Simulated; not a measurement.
# Er4Ir8Si4, a composed functional: a self-consistent calculation at fixed positions

Program: an electronic-structure code (development build), plane waves with its own PAW datasets. The cell is a known structure type with other elements put in, at an estimated volume. It was generated, and needn't be a real material.

## Input

Lengths are in Å, energies in eV and positions fractional. Keys for the starting density, mixing and convergence are left out.

```yaml
crystal:
  lattice:
    - [0.0, 3.95562, 0.0]
    - [3.95562, 0.0, 0.0]
    - [1.97781, 1.97781, -17.207549]
  atoms:
    - { symbol: Er, position: [0.44951, 0.19951, 0.60098] }
    - { symbol: Er, position: [0.19951, 0.44951, 0.10098] }
    - { symbol: Er, position: [0.55049, 0.80049, 0.39902] }
    - { symbol: Er, position: [0.80049, 0.55049, 0.89902] }
    - { symbol: Ir, position: [0.875, 0.125, 0.75] }
    - { symbol: Ir, position: [0.125, 0.875, 0.25] }
    - { symbol: Ir, position: [0.625, 0.375, 0.25] }
    - { symbol: Ir, position: [0.375, 0.625, 0.75] }
    - { symbol: Ir, position: [0.2719, 0.0219, 0.9562] }
    - { symbol: Ir, position: [0.0219, 0.2719, 0.4562] }
    - { symbol: Ir, position: [0.7281, 0.9781, 0.0438] }
    - { symbol: Ir, position: [0.9781, 0.7281, 0.5438] }
    - { symbol: Si, position: [0.33862, 0.08862, 0.82276] }
    - { symbol: Si, position: [0.08862, 0.33862, 0.32276] }
    - { symbol: Si, position: [0.66138, 0.91138, 0.17724] }
    - { symbol: Si, position: [0.91138, 0.66138, 0.67724] }
kpoints:
  mp_grid: { grid: [5, 5, 1], shift: [0.0, 0.0, 0.5] }
magnetization:
  spin_polarized: false
scf:
  occupations: { method: methfessel_paxton, width: 0.0981 }
  lower_state_search: "off"
hamiltonian:
  pseudopotentials: { kind: paw }
  xc: { exchange: { b88: 0.56, pbe: 0.44 }, correlation: pbe }
basis:
  ecutwfc: 420
```

## Result

- Free energy: -146638.0481 eV per cell, -9164.8780 eV per atom (its zero depends on the PAW datasets)
- Energy extrapolated to zero smearing: -146638.0442 eV per cell
- Valence electrons: 240
- k-points at the start of the run: 9
- Spin: not polarised

Electrons near each atom are the smooth valence density's integral over a sphere (radii in Å: Er 1.40, Ir 1.40, Si 1.40). The spheres may overlap, only waves up to 11 Å⁻¹ are summed, and the values aren't ionic charges.

| Atom | Electrons |
|---|---|
| Er 1 | 20.07 |
| Er 2 | 20.07 |
| Er 3 | 20.07 |
| Er 4 | 20.07 |
| Ir 5 | 16.48 |
| Ir 6 | 16.48 |
| Ir 7 | 16.48 |
| Ir 8 | 16.48 |
| Ir 9 | 16.27 |
| Ir 10 | 16.27 |
| Ir 11 | 16.27 |
| Ir 12 | 16.27 |
| Si 13 | 4.51 |
| Si 14 | 4.51 |
| Si 15 | 4.51 |
| Si 16 | 4.51 |

Long-wave Fourier components of the smooth valence density, as its integral over the cell times exp(-iG·r), in electrons:

| h k l | d, Å | Re | Im |
|---|---|---|---|
| 0 0 2 | 8.604 | 6.83 | 0.00 |
| 0 0 4 | 4.302 | 15.2 | 0.00 |
| 0 1 0 | 3.930 | 0.76 | 0.00 |
| 0 1 1 | 3.930 | 0.76 | 0.00 |
| 1 0 0 | 3.930 | 0.76 | 0.00 |
| 1 0 1 | 3.930 | -0.76 | 0.00 |
| 0 1 2 | 3.740 | -11.3 | 0.00 |
| 0 1 -1 | 3.740 | -11.3 | 0.00 |
| 1 0 2 | 3.740 | -11.3 | 0.00 |
| 1 0 -1 | 3.740 | 11.3 | 0.00 |
| 0 1 3 | 3.430 | 31.0 | 0.00 |
| 0 1 -2 | 3.430 | 31.0 | 0.00 |
| 1 0 3 | 3.430 | -31.0 | 0.00 |
| 1 0 -2 | 3.430 | 31.0 | 0.00 |

This state isn't known to be the ground state.
